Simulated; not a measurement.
# Sn2, PBEsol: a self-consistent calculation at fixed positions

Program: an electronic-structure code (development build), plane waves with its own PAW datasets. The cell is a known structure type with other elements put in, at an estimated volume. It was generated, and needn't be a real material.

## Input

Lengths are in Å, energies in eV and positions fractional. Keys for the starting density, mixing and convergence are left out.

```yaml
crystal:
  lattice:
    - [7.000857, 0.0, 0.0]
    - [0.0, 7.000857, 0.0]
    - [0.0, 0.0, 5.072111]
  atoms:
    - { symbol: Sn, position: [0.75, 0.25, 0.0] }
    - { symbol: Sn, position: [0.25, 0.75, 0.0] }
kpoints:
  mp_grid: { grid: [3, 3, 4], shift: [0.0, 0.0, 0.0] }
magnetization:
  spin_polarized: false
scf:
  occupations: { method: fermi_dirac }
  lower_state_search: "off"
hamiltonian:
  pseudopotentials: { kind: paw }
  xc: pbesol
basis:
  ecutwfc: 420
```

## Result

- Free energy: -11893.5540 eV per cell, -5946.7770 eV per atom (its zero depends on the PAW datasets)
- Energy extrapolated to zero smearing: -11893.4275 eV per cell
- Valence electrons: 28
- k-points at the start of the run: 9
- Spin: not polarised

Electrons near each atom are the smooth valence density's integral over a sphere (radii in Å: Sn 1.40). The spheres may overlap, only waves up to 11 Å⁻¹ are summed, and the values aren't ionic charges.

| Atom | Electrons |
|---|---|
| Sn 1 | 11.89 |
| Sn 2 | 11.89 |

Long-wave Fourier components of the smooth valence density, as its integral over the cell times exp(-iG·r), in electrons:

| h k l | d, Å | Re | Im |
|---|---|---|---|
| 0 0 1 | 5.072 | 22.2 | 0.00 |
| 1 1 0 | 4.950 | 21.8 | 0.00 |
| 1 -1 0 | 4.950 | -21.8 | 0.00 |
| 1 1 1 | 3.543 | 18.3 | 0.00 |
| 1 1 -1 | 3.543 | 18.3 | 0.00 |
| 1 -1 1 | 3.543 | -18.3 | 0.00 |
| 1 -1 -1 | 3.543 | -18.3 | 0.00 |
| 0 2 0 | 3.500 | -18.1 | 0.00 |
| 2 0 0 | 3.500 | -18.1 | 0.00 |
| 0 2 1 | 2.881 | -15.6 | 0.00 |
| 0 2 -1 | 2.881 | -15.6 | 0.00 |
| 2 0 1 | 2.881 | -15.6 | 0.00 |
| 2 0 -1 | 2.881 | -15.6 | 0.00 |
| 0 0 2 | 2.536 | 14.0 | 0.00 |

This state isn't known to be the ground state.
